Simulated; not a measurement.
# Sc2S2F2, r2SCAN: a self-consistent calculation at fixed positions

Program: an electronic-structure code (development build), plane waves with its own PAW datasets. The cell is a known structure type with other elements put in, at an estimated volume. It was generated, and needn't be a real material.

## Input

Lengths are in Å, energies in eV and positions fractional. Keys for the starting density, mixing and convergence are left out.

```yaml
crystal:
  lattice:
    - [2.737076, 2.787499, 0.0]
    - [2.737076, -2.787499, 0.0]
    - [1.583542, 0.0, -6.440711]
  atoms:
    - { symbol: Sc, position: [0.30035, 0.30035, 0.78892], spin: 0.1667 }
    - { symbol: Sc, position: [0.69965, 0.69965, 0.21108], spin: 0.1667 }
    - { symbol: S, position: [0.86221, 0.86221, 0.61727], spin: 0.1667 }
    - { symbol: S, position: [0.13779, 0.13779, 0.38273], spin: 0.1667 }
    - { symbol: F, position: [0.2581, 0.7419, 0.0], spin: 0.1667 }
    - { symbol: F, position: [0.7419, 0.2581, 0.0], spin: 0.1667 }
kpoints:
  mp_grid: { grid: [5, 5, 3], shift: [0.5, 0.5, 0.0] }
magnetization:
  spin_polarized: true
scf:
  occupations: { method: fermi_dirac, width: 0.0364 }
hamiltonian:
  pseudopotentials: { kind: paw }
  xc: r2scan
basis:
  ecutwfc: 500
total_charge: -1.0
```

## Result

- Free energy: -7708.5881 eV per cell, -1284.7647 eV per atom (its zero depends on the PAW datasets)
- Energy extrapolated to zero smearing: -7708.5794 eV per cell
- Valence electrons: 49
- k-points at the start of the run: 24
- Spin: collinear
- Total spin moment of the cell: about 2.9 μB

Electrons near each atom are the smooth valence density's integral over a sphere (radii in Å: Sc 1.40, S 1.32, F 0.96). The spheres may overlap, only waves up to 11 Å⁻¹ are summed, and the values aren't ionic charges. The spin moments are the program's own, from other spheres that don't overlap.

| Atom | Electrons | Spin moment, μB |
|---|---|---|
| Sc 1 | 9.52 | 0.73 |
| Sc 2 | 9.52 | 0.73 |
| S 3 | 5.83 | 0.06 |
| S 4 | 5.83 | 0.06 |
| F 5 | 6.77 | 0.03 |
| F 6 | 6.77 | 0.03 |

Long-wave Fourier components of the smooth valence density, as its integral over the cell times exp(-iG·r), in electrons:

| h k l | d, Å | Re | Im |
|---|---|---|---|
| 0 0 1 | 6.441 | 10.3 | 0.00 |
| 0 1 0 | 3.847 | -0.65 | 0.00 |
| 1 0 0 | 3.847 | -0.65 | 0.00 |
| 0 1 1 | 3.587 | 5.01 | 0.00 |
| 1 0 1 | 3.587 | 5.01 | 0.00 |
| 0 0 2 | 3.220 | -0.07 | 0.00 |
| 0 1 -1 | 3.077 | -13.2 | 0.00 |
| 1 0 -1 | 3.077 | -13.2 | 0.00 |
| 1 -1 0 | 2.788 | 6.09 | 0.00 |
| 0 1 2 | 2.711 | 11.4 | 0.00 |
| 1 0 2 | 2.711 | 11.4 | 0.00 |
| 1 1 1 | 2.694 | -0.96 | 0.00 |
| 1 1 0 | 2.658 | 0.30 | 0.00 |
| 1 -1 1 | 2.558 | -10.0 | 0.00 |

This state isn't known to be the ground state.
